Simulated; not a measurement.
# Ag2Zr, a composed functional: a self-consistent calculation at fixed positions

Program: an electronic-structure code (development build), plane waves with its own PAW datasets. The cell is a known structure type with other elements put in, at an estimated volume. It was generated, and needn't be a real material.

## Input

Lengths are in Å, energies in eV and positions fractional. Keys for the starting density, mixing and convergence are left out.

```yaml
crystal:
  lattice:
    - [0.0, 3.477126, 0.0]
    - [3.477126, 0.0, 0.0]
    - [1.738563, 1.738563, -4.338589]
  atoms:
    - { symbol: Ag, position: [0.326, 0.326, 0.348] }
    - { symbol: Ag, position: [0.674, 0.674, 0.652] }
    - { symbol: Zr, position: [0.0, 0.0, 0.0] }
kpoints:
  mp_grid: { grid: [6, 6, 4], shift: [0.0, 0.0, 0.0] }
magnetization:
  spin_polarized: false
scf:
  occupations: { method: fermi_dirac }
  lower_state_search: "off"
hamiltonian:
  pseudopotentials: { kind: paw }
  xc: { exchange: { b88: 0.78, pbe: 0.22 }, correlation: pbesol }
basis:
  ecutwfc: 420
```

## Result

- Free energy: -19429.8764 eV per cell, -6476.6255 eV per atom (its zero depends on the PAW datasets)
- Energy extrapolated to zero smearing: -19429.8516 eV per cell
- Valence electrons: 50
- k-points at the start of the run: 47
- Spin: not polarised

Electrons near each atom are the smooth valence density's integral over a sphere (radii in Å: Ag 1.40, Zr 1.40). The spheres may overlap, only waves up to 11 Å⁻¹ are summed, and the values aren't ionic charges.

| Atom | Electrons |
|---|---|
| Ag 1 | 18.34 |
| Ag 2 | 18.34 |
| Zr 3 | 10.07 |

Long-wave Fourier components of the smooth valence density, as its integral over the cell times exp(-iG·r), in electrons:

| h k l | d, Å | Re | Im |
|---|---|---|---|
| 0 0 1 | 4.339 | -9.53 | 0.00 |
| 0 1 0 | 3.228 | -5.83 | 0.00 |
| 0 1 1 | 3.228 | -5.83 | 0.00 |
| 1 0 0 | 3.228 | -5.83 | 0.00 |
| 1 0 1 | 3.228 | -5.83 | 0.00 |
| 1 1 1 | 2.459 | 25.7 | 0.00 |
| 1 -1 0 | 2.459 | 25.7 | 0.00 |
| 0 1 2 | 2.224 | 22.7 | 0.00 |
| 0 1 -1 | 2.224 | 22.7 | 0.00 |
| 1 0 2 | 2.224 | 22.7 | 0.00 |
| 1 0 -1 | 2.224 | 22.7 | 0.00 |
| 0 0 2 | 2.169 | -2.42 | 0.00 |
| 1 1 0 | 2.139 | -6.86 | 0.00 |
| 1 1 2 | 2.139 | -6.86 | 0.00 |

This state isn't known to be the ground state.
